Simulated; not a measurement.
# Cs2Cr2Cl6, r2SCAN: a self-consistent calculation at fixed positions

Program: an electronic-structure code (development build), plane waves with its own PAW datasets. The cell is strained, with displaced atoms. It was generated, and needn't be a real material.

## Input

Lengths are in Å, energies in eV and positions fractional. Keys for the starting density, mixing and convergence are left out.

```yaml
crystal:
  lattice:
    - [3.748063, 6.458692, -0.054021]
    - [-3.670858, 6.414118, 0.019817]
    - [-0.063336, -0.016939, 6.361536]
  atoms:
    - { symbol: Cs, position: [0.338287, 0.320168, 0.749269] }
    - { symbol: Cs, position: [0.668237, 0.665316, 0.251213] }
    - { symbol: Cr, position: [0.989425, 0.013771, 0.978628] }
    - { symbol: Cr, position: [0.998839, 0.013605, 0.506933] }
    - { symbol: Cl, position: [0.161911, 0.674737, 0.266605] }
    - { symbol: Cl, position: [0.317384, 0.847341, 0.77724] }
    - { symbol: Cl, position: [0.174415, 0.15377, 0.263677] }
    - { symbol: Cl, position: [0.827597, 0.319867, 0.799601] }
    - { symbol: Cl, position: [0.695598, 0.14997, 0.28249] }
    - { symbol: Cl, position: [0.815702, 0.851778, 0.762376] }
kpoints:
  mp_grid: { grid: [3, 3, 3], shift: [0.5, 0.0, 0.5] }
magnetization:
  spin_polarized: false
scf:
  occupations: { method: methfessel_paxton, width: 0.0337 }
  lower_state_search: "off"
hamiltonian:
  pseudopotentials: { kind: paw }
  xc: r2scan
basis:
  ecutwfc: 500
```

## Result

- Free energy: -24650.0135 eV per cell, -2465.0013 eV per atom (its zero depends on the PAW datasets)
- Energy extrapolated to zero smearing: -24650.0120 eV per cell
- Valence electrons: 88
- k-points at the start of the run: 14
- Spin: not polarised

Electrons near each atom are the smooth valence density's integral over a sphere (radii in Å: Cs 1.40, Cr 1.40, Cl 1.28). The spheres may overlap, only waves up to 11 Å⁻¹ are summed, and the values aren't ionic charges.

| Atom | Electrons |
|---|---|
| Cs 1 | 6.67 |
| Cs 2 | 6.67 |
| Cr 3 | 12.96 |
| Cr 4 | 12.82 |
| Cl 5 | 6.18 |
| Cl 6 | 6.21 |
| Cl 7 | 6.19 |
| Cl 8 | 6.27 |
| Cl 9 | 6.22 |
| Cl 10 | 6.20 |

Long-wave Fourier components of the smooth valence density, as its integral over the cell times exp(-iG·r), in electrons:

| h k l | d, Å | Re | Im |
|---|---|---|---|
| 1 0 0 | 6.460 | 24.9 | 1.56 |
| 1 1 0 | 6.436 | 25.3 | -1.31 |
| 0 1 0 | 6.394 | 27.4 | -2.53 |
| 0 0 1 | 6.361 | 0.79 | 1.97 |
| 1 0 -1 | 4.578 | 0.04 | 0.78 |
| 0 1 1 | 4.543 | 1.21 | 3.22 |
| 1 1 -1 | 4.536 | 1.54 | -3.70 |
| 1 1 1 | 4.512 | -0.50 | -0.28 |
| 1 0 1 | 4.488 | 0.57 | 2.24 |
| 0 1 -1 | 4.477 | -2.42 | -2.52 |
| 2 1 0 | 3.733 | 20.5 | 0.78 |
| 1 -1 0 | 3.709 | 20.2 | 2.77 |
| 1 2 0 | 3.695 | 20.1 | -3.04 |
| 2 1 -1 | 3.240 | -0.40 | -0.46 |

This state isn't known to be the ground state.
